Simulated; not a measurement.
# Ga4Ru2, r2SCAN: a self-consistent calculation at fixed positions

Program: an electronic-structure code (development build), plane waves with its own PAW datasets. The cell is a known structure type with other elements put in, then strained and with its atoms displaced. It was generated, and needn't be a real material.

## Input

Lengths are in Å, energies in eV and positions fractional. Keys for the starting density, mixing and convergence are left out.

```yaml
crystal:
  lattice:
    - [-2.865989, 2.920396, 2.582143]
    - [2.899843, -2.885382, 2.580841]
    - [2.893967, 2.91336, -2.542849]
  atoms:
    - { symbol: Ga, position: [0.715645, 0.21766, 0.837572] }
    - { symbol: Ga, position: [0.153782, 0.341095, 0.471201] }
    - { symbol: Ga, position: [0.359637, 0.830608, 0.175093] }
    - { symbol: Ga, position: [0.79995, 0.621684, 0.471499] }
    - { symbol: Ru, position: [0.269813, 0.272172, 0.019007] }
    - { symbol: Ru, position: [0.674166, 0.706777, 0.955829] }
kpoints:
  mp_grid: { grid: [5, 5, 4], shift: [0.5, 0.0, 0.5] }
magnetization:
  spin_polarized: false
scf:
  occupations: { method: fermi_dirac }
  lower_state_search: "off"
hamiltonian:
  pseudopotentials: { kind: paw }
  xc: r2scan
basis:
  ecutwfc: 500
```

## Result

- Free energy: -26941.4363 eV per cell, -4490.2394 eV per atom (its zero depends on the PAW datasets)
- Energy extrapolated to zero smearing: -26941.3701 eV per cell
- Valence electrons: 84
- k-points at the start of the run: 50
- Spin: not polarised

Electrons near each atom are the smooth valence density's integral over a sphere (radii in Å: Ga 1.40, Ru 1.40). The spheres may overlap, only waves up to 11 Å⁻¹ are summed, and the values aren't ionic charges.

| Atom | Electrons |
|---|---|
| Ga 1 | 12.41 |
| Ga 2 | 12.49 |
| Ga 3 | 12.51 |
| Ga 4 | 12.43 |
| Ru 5 | 15.81 |
| Ru 6 | 15.80 |

Long-wave Fourier components of the smooth valence density, as the integral over the cell of the density times exp(-iG·r), in electrons:

| h k l | d, Å | Re | Im |
|---|---|---|---|
| 0 0 1 | 4.130 | 13.4 | -2.29 |
| 1 -1 0 | 4.091 | 11.8 | 4.68 |
| 1 0 0 | 3.892 | -6.60 | 2.19 |
| 0 1 0 | 3.879 | -10.8 | -2.91 |
| 0 1 -1 | 3.840 | -0.29 | 0.67 |
| 1 0 -1 | 3.829 | 0.07 | -2.20 |
| 1 -1 1 | 2.917 | 3.50 | 2.78 |
| 1 -1 -1 | 2.897 | 1.26 | 2.23 |
| 1 1 -1 | 2.581 | 15.6 | -6.82 |
| 1 0 1 | 2.350 | -28.4 | 0.28 |
| 0 1 1 | 2.342 | 18.8 | -0.85 |
| 2 -1 0 | 2.324 | 17.6 | -1.48 |
| 1 -2 0 | 2.316 | -20.4 | 0.99 |
| 0 1 -2 | 2.316 | -22.0 | 3.23 |

This state isn't known to be the ground state.
